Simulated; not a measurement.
# H2Ru2Zr2, r2SCAN: a self-consistent calculation at fixed positions

Program: an electronic-structure code (development build), plane waves with its own PAW datasets. The cell is a known structure type with other elements put in, then strained and with its atoms displaced. It was generated, and needn't be a real material.

## Input

Lengths are in Å, energies in eV and positions fractional. Keys for the starting density, mixing and convergence are left out.

```yaml
crystal:
  lattice:
    - [3.510869, -0.057659, 0.018475]
    - [1.843738, -5.077385, 0.009528]
    - [-0.022294, 0.000229, -4.024273]
  atoms:
    - { symbol: H, position: [0.267933, 0.553079, 0.760224] }
    - { symbol: H, position: [0.758968, 0.474417, 0.276979] }
    - { symbol: Ru, position: [0.542316, 0.893204, 0.748768] }
    - { symbol: Ru, position: [0.45591, 0.057363, 0.262801] }
    - { symbol: Zr, position: [0.853122, 0.261614, 0.790431] }
    - { symbol: Zr, position: [0.102849, 0.742414, 0.317217] }
kpoints:
  mp_grid: { grid: [6, 4, 5], shift: [0.5, 0.0, 0.5] }
magnetization:
  spin_polarized: false
scf:
  occupations: { method: fermi_dirac }
  lower_state_search: "off"
hamiltonian:
  pseudopotentials: { kind: paw }
  xc: r2scan
basis:
  ecutwfc: 500
```

## Result

- Free energy: -20201.4270 eV per cell, -3366.9045 eV per atom (its zero depends on the PAW datasets)
- Energy extrapolated to zero smearing: -20201.3714 eV per cell
- Valence electrons: 58
- k-points at the start of the run: 60
- Spin: not polarised

Electrons near each atom are the smooth valence density's integral over a sphere (radii in Å: H 0.66, Ru 1.40, Zr 1.40). The spheres may overlap, only waves up to 11 Å⁻¹ are summed, and the values aren't ionic charges.

| Atom | Electrons |
|---|---|
| H 1 | 0.68 |
| H 2 | 0.66 |
| Ru 3 | 16.33 |
| Ru 4 | 16.43 |
| Zr 5 | 10.28 |
| Zr 6 | 10.68 |

Long-wave Fourier components of the smooth valence density, as its integral over the cell times exp(-iG·r), in electrons:

| h k l | d, Å | Re | Im |
|---|---|---|---|
| 0 1 0 | 5.046 | 20.1 | 3.75 |
| 0 0 1 | 4.024 | -2.44 | 0.46 |
| 1 1 0 | 3.350 | -11.2 | -2.21 |
| 1 0 0 | 3.280 | -11.1 | 1.16 |
| 0 1 1 | 3.147 | 0.91 | -5.59 |
| 0 1 -1 | 3.146 | -2.36 | -2.27 |
| 1 1 -1 | 2.588 | -9.04 | -4.24 |
| 1 1 1 | 2.562 | 9.96 | -0.52 |
| 1 0 -1 | 2.555 | 9.30 | 3.05 |
| 1 0 1 | 2.530 | -9.46 | 1.31 |
| 0 2 0 | 2.523 | -0.30 | 2.65 |
| 1 2 0 | 2.471 | -18.6 | -4.21 |
| 1 -1 0 | 2.388 | -17.2 | 0.59 |
| 0 2 1 | 2.138 | -10.6 | -3.08 |

This state isn't known to be the ground state.
